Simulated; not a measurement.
# Bi4Cu4O12, PBE +U: a self-consistent calculation at fixed positions

Program: an electronic-structure code (development build), plane waves with its own PAW datasets. The cell is a known structure type with other elements put in, at an estimated volume. It was generated, and needn't be a real material.

## Input

Lengths are in Å, energies in eV and positions fractional. Keys for the starting density, mixing and convergence are left out.

```yaml
crystal:
  lattice:
    - [2.77520499, 4.80679425, 0.0]
    - [-2.77520499, 4.80679425, 0.0]
    - [-5.55040999, 3.2045229, 9.20163854]
  atoms:
    - { symbol: Bi, position: [0.0006, 0.9988, 0.0009] }
    - { symbol: Bi, position: [0.0006, 0.9988, 0.5009] }
    - { symbol: Bi, position: [0.5006, 0.9988, 0.2509] }
    - { symbol: Bi, position: [0.5006, 0.9988, 0.7509] }
    - { symbol: Cu, position: [0.2207, 0.5586, 0.33105], spin: 1.0 }
    - { symbol: Cu, position: [0.2207, 0.5586, 0.83105], spin: 1.0 }
    - { symbol: Cu, position: [0.7207, 0.5586, 0.08105], spin: -1.0 }
    - { symbol: Cu, position: [0.7207, 0.5586, 0.58105], spin: -1.0 }
    - { symbol: O, position: [0.4017, 0.6623, 0.4319] }
    - { symbol: O, position: [0.4017, 0.6623, 0.9319] }
    - { symbol: O, position: [0.936, 0.5379, 0.4319] }
    - { symbol: O, position: [0.936, 0.5379, 0.9319] }
    - { symbol: O, position: [0.5261, 0.0722, 0.4319] }
    - { symbol: O, position: [0.5261, 0.0722, 0.9319] }
    - { symbol: O, position: [0.436, 0.6623, 0.1819] }
    - { symbol: O, position: [0.436, 0.6623, 0.6819] }
    - { symbol: O, position: [0.0261, 0.5379, 0.1819] }
    - { symbol: O, position: [0.0261, 0.5379, 0.6819] }
    - { symbol: O, position: [0.9017, 0.0722, 0.1819] }
    - { symbol: O, position: [0.9017, 0.0722, 0.6819] }
kpoints:
  mp_grid: { grid: [4, 5, 2], shift: [0.5, 0.0, 0.0] }
magnetization:
  spin_polarized: true
scf:
  occupations: { method: fermi_dirac }
hamiltonian:
  pseudopotentials: { kind: paw }
  xc: pbe
  hubbard:
    projectors: all-electron-ortho-atomic
    sites: [{ species: Cu, l: d, u_eff: 6.6 }]
basis:
  ecutwfc: 420
```

## Result

- Free energy: -82874.2984 eV per cell, -4143.7149 eV per atom (its zero depends on the PAW datasets)
- Energy extrapolated to zero smearing: -82874.1988 eV per cell
- Valence electrons: 208
- k-points at the start of the run: 20
- Spin: collinear

Electrons near each atom are the smooth valence density's integral over a sphere (radii in Å: Bi 1.40, Cu 1.40, O 0.95). The spheres may overlap, only waves up to 11 Å⁻¹ are summed, and the values aren't ionic charges. The spin moments are the program's own, from other spheres that don't overlap.

| Atom | Electrons | Spin moment, μB |
|---|---|---|
| Bi 1 | 12.64 | 0.00 |
| Bi 2 | 12.64 | 0.00 |
| Bi 3 | 12.64 | 0.00 |
| Bi 4 | 12.64 | 0.00 |
| Cu 5 | 19.15 | 0.55 |
| Cu 6 | 19.15 | 0.55 |
| Cu 7 | 19.15 | -0.55 |
| Cu 8 | 19.15 | -0.55 |
| O 9 | 5.60 | 0.04 |
| O 10 | 5.60 | 0.04 |
| O 11 | 5.60 | 0.04 |
| O 12 | 5.60 | 0.04 |
| O 13 | 5.60 | 0.04 |
| O 14 | 5.60 | 0.04 |
| O 15 | 5.60 | -0.04 |
| O 16 | 5.60 | -0.04 |
| O 17 | 5.60 | -0.04 |
| O 18 | 5.60 | -0.04 |
| O 19 | 5.60 | -0.04 |
| O 20 | 5.60 | -0.04 |

Long-wave Fourier components of the smooth valence density, as its integral over the cell times exp(-iG·r), in electrons:

| h k l | d, Å | Re | Im |
|---|---|---|---|
| 0 1 0 | 3.944 | -32.1 | 36.4 |
| 1 0 -2 | 3.944 | -32.1 | 36.4 |
| 1 1 2 | 3.944 | -32.1 | -36.4 |
| 1 1 -2 | 2.803 | 61.0 | -25.7 |
| 0 1 4 | 2.803 | 61.0 | 25.7 |
| 1 0 2 | 2.803 | 61.0 | 25.7 |
| 1 2 2 | 2.775 | 65.7 | 0.00 |
| 1 -1 -2 | 2.775 | 65.7 | 0.00 |
| 2 1 0 | 2.775 | 65.7 | 0.00 |
| 1 2 0 | 2.376 | 16.3 | 14.0 |
| 1 -1 0 | 2.376 | -16.3 | 14.0 |
| 1 2 4 | 2.376 | -16.3 | 14.0 |
| 1 -1 -4 | 2.376 | 16.3 | 14.0 |
| 2 1 -2 | 2.376 | -16.3 | -14.0 |

This state isn't known to be the ground state.
